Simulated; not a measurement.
# B3Pt6Nd3, PBE: a self-consistent calculation at fixed positions

Program: an electronic-structure code (development build), plane waves with its own PAW datasets. The cell is a slab in vacuum. It was generated, and needn't be a real material.

## Input

Lengths are in Å, energies in eV and positions fractional. Keys for the starting density, mixing and convergence are left out.

```yaml
crystal:
  lattice:
    - [8.094223, 0.0, 0.0]
    - [-0.003434, -5.562589, 0.0]
    - [0.0, 0.0, 17.639248]
  atoms:
    - { symbol: B, position: [0.501755, 0.707778, 0.117] }
    - { symbol: B, position: [0.834195, 0.217795, 0.119888] }
    - { symbol: B, position: [0.170229, 0.970332, 0.253328] }
    - { symbol: Pt, position: [0.000318, 0.187699, 0.022964] }
    - { symbol: Pt, position: [0.33713, 0.69069, 0.20953] }
    - { symbol: Pt, position: [0.674518, 0.459768, 0.170431] }
    - { symbol: Pt, position: [0.002054, 0.239951, 0.210709] }
    - { symbol: Pt, position: [0.332509, 0.737022, 0.020388] }
    - { symbol: Pt, position: [0.658259, 0.969141, 0.060748] }
    - { symbol: Nd, position: [0.998657, 0.716089, 0.115472] }
    - { symbol: Nd, position: [0.333095, 0.212338, 0.115657] }
    - { symbol: Nd, position: [0.662163, 0.970604, 0.254529] }
kpoints:
  mp_grid: { grid: [3, 3, 1], shift: [0.0, 0.0, 0.0] }
magnetization:
  spin_polarized: false
scf:
  occupations: { method: fermi_dirac, width: 0.0623 }
  lower_state_search: "off"
hamiltonian:
  pseudopotentials: { kind: paw }
  xc: pbe
basis:
  ecutwfc: 420
```

## Result

- Free energy: -97593.8968 eV per cell, -8132.8247 eV per atom (its zero depends on the PAW datasets)
- Energy extrapolated to zero smearing: -97593.3776 eV per cell
- Valence electrons: 159
- k-points at the start of the run: 5
- Spin: not polarised

Electrons near each atom are the smooth valence density's integral over a sphere (radii in Å: B 1.15, Pt 1.40, Nd 1.40). The spheres may overlap, only waves up to 11 Å⁻¹ are summed, and the values aren't ionic charges.

| Atom | Electrons |
|---|---|
| B 1 | 2.92 |
| B 2 | 2.99 |
| B 3 | 2.44 |
| Pt 4 | 16.83 |
| Pt 5 | 16.98 |
| Pt 6 | 17.07 |
| Pt 7 | 17.00 |
| Pt 8 | 16.81 |
| Pt 9 | 16.90 |
| Nd 10 | 11.43 |
| Nd 11 | 11.44 |
| Nd 12 | 11.45 |

Long-wave Fourier components of the smooth valence density, as the integral over the cell of the density times exp(-iG·r), in electrons:

| h k l | d, Å | Re | Im |
|---|---|---|---|
| 0 0 1 | 17.639 | 93.1 | -99.8 |
| 0 0 2 | 8.820 | -5.93 | -80.9 |
| 1 0 0 | 8.094 | -0.48 | -0.50 |
| 1 0 1 | 7.357 | 6.45 | -1.33 |
| 1 0 -1 | 7.357 | -3.08 | -6.76 |
| 1 0 2 | 5.963 | 6.86 | -6.09 |
| 1 0 -2 | 5.963 | 0.44 | -9.14 |
| 0 0 3 | 5.880 | -16.6 | -11.2 |
| 0 1 0 | 5.563 | 12.9 | 1.58 |
| 0 1 1 | 5.305 | 8.92 | 0.46 |
| 0 1 -1 | 5.305 | 11.0 | 3.28 |
| 1 0 3 | 4.757 | 5.24 | -5.74 |
| 1 0 -3 | 4.757 | 0.47 | -8.14 |
| 0 1 2 | 4.705 | 12.5 | 7.09 |

This state isn't known to be the ground state. Spin polarisation was switched off, and a magnetic state may lie much lower.
